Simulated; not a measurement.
# Cd2C2Ni6, a composed functional: a self-consistent calculation at fixed positions

Program: an electronic-structure code (development build), plane waves with its own PAW datasets. The cell is a known structure type with other elements put in, at an estimated volume. It was generated, and needn't be a real material.

## Input

Lengths are in Å, energies in eV and positions fractional. Keys for the starting density, mixing and convergence are left out.

```yaml
crystal:
  lattice:
    - [2.096393, -4.775732, 0.0]
    - [2.096393, -1.927731, -4.369368]
    - [4.391511, 1.927731, 4.369368]
  atoms:
    - { symbol: Cd, position: [0.0, 0.0, 0.0] }
    - { symbol: Cd, position: [0.5, 0.0, 0.5] }
    - { symbol: C, position: [0.75, 0.5, 0.75] }
    - { symbol: C, position: [0.25, 0.5, 0.25] }
    - { symbol: Ni, position: [0.25, 0.5, 0.75] }
    - { symbol: Ni, position: [0.25, 0.0, 0.75] }
    - { symbol: Ni, position: [0.75, 0.0, 0.75] }
    - { symbol: Ni, position: [0.75, 0.5, 0.25] }
    - { symbol: Ni, position: [0.75, 0.0, 0.25] }
    - { symbol: Ni, position: [0.25, 0.0, 0.25] }
kpoints:
  mp_grid: { grid: [4, 5, 3], shift: [0.5, 0.0, 0.5] }
magnetization:
  spin_polarized: false
scf:
  occupations: { method: fermi_dirac }
  lower_state_search: "off"
hamiltonian:
  pseudopotentials: { kind: paw }
  xc: { exchange: { pbe: 0.55, rpbe: 0.45 }, correlation: pbe }
basis:
  ecutwfc: 420
```

## Result

- Free energy: -52042.0989 eV per cell, -5204.2099 eV per atom (its zero depends on the PAW datasets)
- Energy extrapolated to zero smearing: -52041.9349 eV per cell
- Valence electrons: 156
- k-points at the start of the run: 30
- Spin: not polarised

Electrons near each atom are the smooth valence density's integral over a sphere (radii in Å: Cd 1.40, C 1.06, Ni 1.38). The spheres may overlap, only waves up to 11 Å⁻¹ are summed, and the values aren't ionic charges.

| Atom | Electrons |
|---|---|
| Cd 1 | 20.70 |
| Cd 2 | 20.70 |
| C 3 | 3.01 |
| C 4 | 3.01 |
| Ni 5 | 18.31 |
| Ni 6 | 18.31 |
| Ni 7 | 18.31 |
| Ni 8 | 18.31 |
| Ni 9 | 18.31 |
| Ni 10 | 18.31 |

Long-wave Fourier components of the smooth valence density, as the integral over the cell of the density times exp(-iG·r), in electrons:

| h k l | d, Å | Re | Im |
|---|---|---|---|
| 1 0 1 | 4.001 | 56.1 | 0.00 |
| 1 1 -1 | 4.001 | 56.1 | 0.00 |
| 0 1 0 | 4.001 | 56.1 | 0.00 |
| 1 0 -1 | 3.118 | 4.31 | 0.00 |
| 0 1 -2 | 3.118 | 4.31 | 0.00 |
| 1 1 1 | 3.118 | 4.31 | 0.00 |
| 0 0 2 | 2.873 | -58.0 | 0.00 |
| 2 1 0 | 2.608 | 2.51 | 0.00 |
| 1 -1 1 | 2.608 | 2.50 | 0.00 |
| 1 2 -1 | 2.608 | 2.50 | 0.00 |
| 2 0 0 | 2.185 | -49.6 | 0.00 |
| 0 2 -2 | 2.185 | -49.6 | 0.00 |
| 2 2 0 | 2.185 | -49.6 | 0.00 |
| 2 0 2 | 2.000 | 83.5 | 0.00 |

This state isn't known to be the ground state. Spin polarisation was switched off, and a magnetic state may lie much lower.
